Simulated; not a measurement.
# PbRb2Cl6, a composed functional: a self-consistent calculation at fixed positions

Program: an electronic-structure code (development build), plane waves with its own PAW datasets. The cell matches entry 1010179 of the Crystallography Open Database, at 0.997 times its volume per atom.

## Input

Lengths are in Å, energies in eV and positions fractional. Keys for the starting density, mixing and convergence are left out.

```yaml
crystal:
  lattice:
    - [0.0, 5.091756, 5.091756]
    - [5.091756, 0.0, 5.091756]
    - [5.091756, 5.091756, 0.0]
  atoms:
    - { symbol: Pb, position: [0.0, 0.0, 0.0] }
    - { symbol: Rb, position: [0.25, 0.25, 0.25] }
    - { symbol: Rb, position: [0.75, 0.75, 0.75] }
    - { symbol: Cl, position: [0.755, 0.245, 0.245] }
    - { symbol: Cl, position: [0.245, 0.755, 0.245] }
    - { symbol: Cl, position: [0.245, 0.755, 0.755] }
    - { symbol: Cl, position: [0.755, 0.245, 0.755] }
    - { symbol: Cl, position: [0.245, 0.245, 0.755] }
    - { symbol: Cl, position: [0.755, 0.755, 0.245] }
kpoints:
  mp_grid: { grid: [3, 3, 3], shift: [0.0, 0.0, 0.0] }
magnetization:
  spin_polarized: false
scf:
  occupations: { method: gaussian, width: 0.2868 }
  lower_state_search: "off"
hamiltonian:
  pseudopotentials: { kind: paw }
  xc: { exchange: r2scan, correlation: pbe }
basis:
  ecutwfc: 500
```

## Result

- Free energy: -24990.5462 eV per cell, -2776.7274 eV per atom (its zero depends on the PAW datasets)
- Energy extrapolated to zero smearing: -24990.5462 eV per cell
- Valence electrons: 74
- k-points at the start of the run: 4
- Spin: not polarised

Electrons near each atom are the smooth valence density's integral over a sphere (radii in Å: Pb 1.40, Rb 1.40, Cl 1.28). The spheres may overlap, only waves up to 11 Å⁻¹ are summed, and the values aren't ionic charges.

| Atom | Electrons |
|---|---|
| Pb 1 | 11.99 |
| Rb 2 | 7.45 |
| Rb 3 | 7.45 |
| Cl 4 | 6.25 |
| Cl 5 | 6.25 |
| Cl 6 | 6.25 |
| Cl 7 | 6.25 |
| Cl 8 | 6.25 |
| Cl 9 | 6.25 |

Long-wave Fourier components of the smooth valence density, as its integral over the cell times exp(-iG·r), in electrons:

| h k l | d, Å | Re | Im |
|---|---|---|---|
| 0 0 1 | 5.880 | 12.5 | 0.00 |
| 0 1 0 | 5.880 | 12.5 | 0.00 |
| 1 0 0 | 5.880 | 12.5 | 0.00 |
| 1 1 1 | 5.880 | 12.5 | 0.00 |
| 0 1 1 | 5.092 | 8.78 | 0.00 |
| 1 0 1 | 5.092 | 8.78 | 0.00 |
| 1 1 0 | 5.092 | 8.78 | 0.00 |
| 0 1 -1 | 3.600 | 10.0 | 0.00 |
| 1 0 -1 | 3.600 | 10.0 | 0.00 |
| 1 1 2 | 3.600 | 10.0 | 0.00 |
| 1 2 1 | 3.600 | 10.0 | 0.00 |
| 1 -1 0 | 3.600 | 10.0 | 0.00 |
| 2 1 1 | 3.600 | 10.0 | 0.00 |
| 0 1 2 | 3.070 | 7.33 | 0.00 |

This state isn't known to be the ground state.
